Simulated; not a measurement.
# Ni2Na2Tl2, PBE: a self-consistent calculation at fixed positions

Program: an electronic-structure code (development build), plane waves with its own PAW datasets. The cell is a known structure type with other elements put in, then strained and with its atoms displaced. It was generated, and needn't be a real material.

## Input

Lengths are in Å, energies in eV and positions fractional. Keys for the starting density, mixing and convergence are left out.

```yaml
crystal:
  lattice:
    - [4.416265, -0.010364, -0.091317]
    - [-0.010364, 4.236407, -0.027552]
    - [-0.148234, -0.044724, 6.800079]
  atoms:
    - { symbol: Ni, position: [0.690644, 0.215326, 0.542937] }
    - { symbol: Ni, position: [0.263854, 0.676265, 0.477144] }
    - { symbol: Na, position: [0.289791, 0.191012, 0.140782] }
    - { symbol: Na, position: [0.83048, 0.783862, 0.85794] }
    - { symbol: Tl, position: [0.226414, 0.265301, 0.72107] }
    - { symbol: Tl, position: [0.709236, 0.620201, 0.206658] }
kpoints:
  mp_grid: { grid: [4, 4, 3], shift: [0.0, 0.5, 0.5] }
magnetization:
  spin_polarized: false
scf:
  occupations: { method: fermi_dirac }
  lower_state_search: "off"
hamiltonian:
  pseudopotentials: { kind: paw }
  xc: pbe
basis:
  ecutwfc: 420
```

## Result

- Free energy: -37538.1000 eV per cell, -6256.3500 eV per atom (its zero depends on the PAW datasets)
- Energy extrapolated to zero smearing: -37538.0566 eV per cell
- Valence electrons: 80
- k-points at the start of the run: 24
- Spin: not polarised

Electrons near each atom are the smooth valence density's integral over a sphere (radii in Å: Ni 1.38, Na 1.40, Tl 1.40). The spheres may overlap, only waves up to 11 Å⁻¹ are summed, and the values aren't ionic charges.

| Atom | Electrons |
|---|---|
| Ni 1 | 17.40 |
| Ni 2 | 17.36 |
| Na 3 | 8.44 |
| Na 4 | 8.46 |
| Tl 5 | 11.53 |
| Tl 6 | 11.36 |

Long-wave Fourier components of the smooth valence density, as its integral over the cell times exp(-iG·r), in electrons:

| h k l | d, Å | Re | Im |
|---|---|---|---|
| 0 0 1 | 6.795 | -21.7 | 2.38 |
| 1 0 0 | 4.413 | -6.32 | -1.91 |
| 0 1 0 | 4.236 | -6.96 | -3.80 |
| 1 0 -1 | 3.775 | 6.81 | -1.56 |
| 1 0 1 | 3.631 | 6.45 | 10.5 |
| 0 1 -1 | 3.616 | -4.13 | -1.99 |
| 0 1 1 | 3.574 | 13.1 | 9.87 |
| 0 0 2 | 3.398 | 9.27 | -10.2 |
| 1 -1 0 | 3.064 | -0.59 | -2.78 |
| 1 1 0 | 3.048 | 2.10 | 9.75 |
| 1 1 -1 | 2.822 | -19.3 | -10.2 |
| 1 -1 -1 | 2.814 | 35.9 | -9.38 |
| 1 -1 1 | 2.773 | 26.4 | -9.78 |
| 1 0 -2 | 2.749 | -4.46 | -8.57 |

This state isn't known to be the ground state.
